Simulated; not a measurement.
# CaF3K, a composed functional: a self-consistent calculation at fixed positions

Program: an electronic-structure code (development build), plane waves with its own PAW datasets. The cell is a known structure type with other elements put in, at an estimated volume. It was generated, and needn't be a real material.

## Input

Lengths are in Å, energies in eV and positions fractional. Keys for the starting density, mixing and convergence are left out.

```yaml
crystal:
  lattice:
    - [4.355965, 0.0, 0.0]
    - [0.0, 4.355965, 0.0]
    - [0.0, 0.0, 4.355965]
  atoms:
    - { symbol: Ca, position: [0.5, 0.5, 0.5] }
    - { symbol: F, position: [0.5, 0.5, 0.0] }
    - { symbol: F, position: [0.0, 0.5, 0.5] }
    - { symbol: F, position: [0.5, 0.0, 0.5] }
    - { symbol: K, position: [0.0, 0.0, 0.0] }
kpoints:
  mp_grid: { grid: [4, 4, 4], shift: [0.0, 0.0, 0.0] }
magnetization:
  spin_polarized: false
scf:
  occupations: { method: tetrahedron }
  lower_state_search: "off"
hamiltonian:
  pseudopotentials: { kind: paw }
  xc: { exchange: r2scan, correlation: pbesol }
basis:
  ecutwfc: 500
```

## Result

- Free energy: -5814.5480 eV per cell, -1162.9096 eV per atom (its zero depends on the PAW datasets)
- Valence electrons: 40
- k-points at the start of the run: 10
- Spin: not polarised

Electrons near each atom are the smooth valence density's integral over a sphere (radii in Å: Ca 1.40, F 0.96, K 1.40). The spheres may overlap, only waves up to 11 Å⁻¹ are summed, and the values aren't ionic charges.

| Atom | Electrons |
|---|---|
| Ca 1 | 8.82 |
| F 2 | 6.78 |
| F 3 | 6.78 |
| F 4 | 6.78 |
| K 5 | 7.79 |

Long-wave Fourier components of the smooth valence density, as its integral over the cell times exp(-iG·r), in electrons:

| h k l | d, Å | Re | Im |
|---|---|---|---|
| 0 0 1 | 4.356 | -7.13 | 0.00 |
| 0 1 0 | 4.356 | -7.13 | 0.00 |
| 1 0 0 | 4.356 | -7.13 | 0.00 |
| 0 1 1 | 3.080 | 5.29 | 0.00 |
| 0 1 -1 | 3.080 | 5.29 | 0.00 |
| 1 0 1 | 3.080 | 5.29 | 0.00 |
| 1 0 -1 | 3.080 | 5.29 | 0.00 |
| 1 1 0 | 3.080 | 5.29 | 0.00 |
| 1 -1 0 | 3.080 | 5.29 | 0.00 |
| 1 1 1 | 2.515 | 14.3 | 0.00 |
| 1 1 -1 | 2.515 | 14.3 | 0.00 |
| 1 -1 1 | 2.515 | 14.3 | 0.00 |
| 1 -1 -1 | 2.515 | 14.3 | 0.00 |
| 0 0 2 | 2.178 | 20.8 | 0.00 |

This state isn't known to be the ground state.
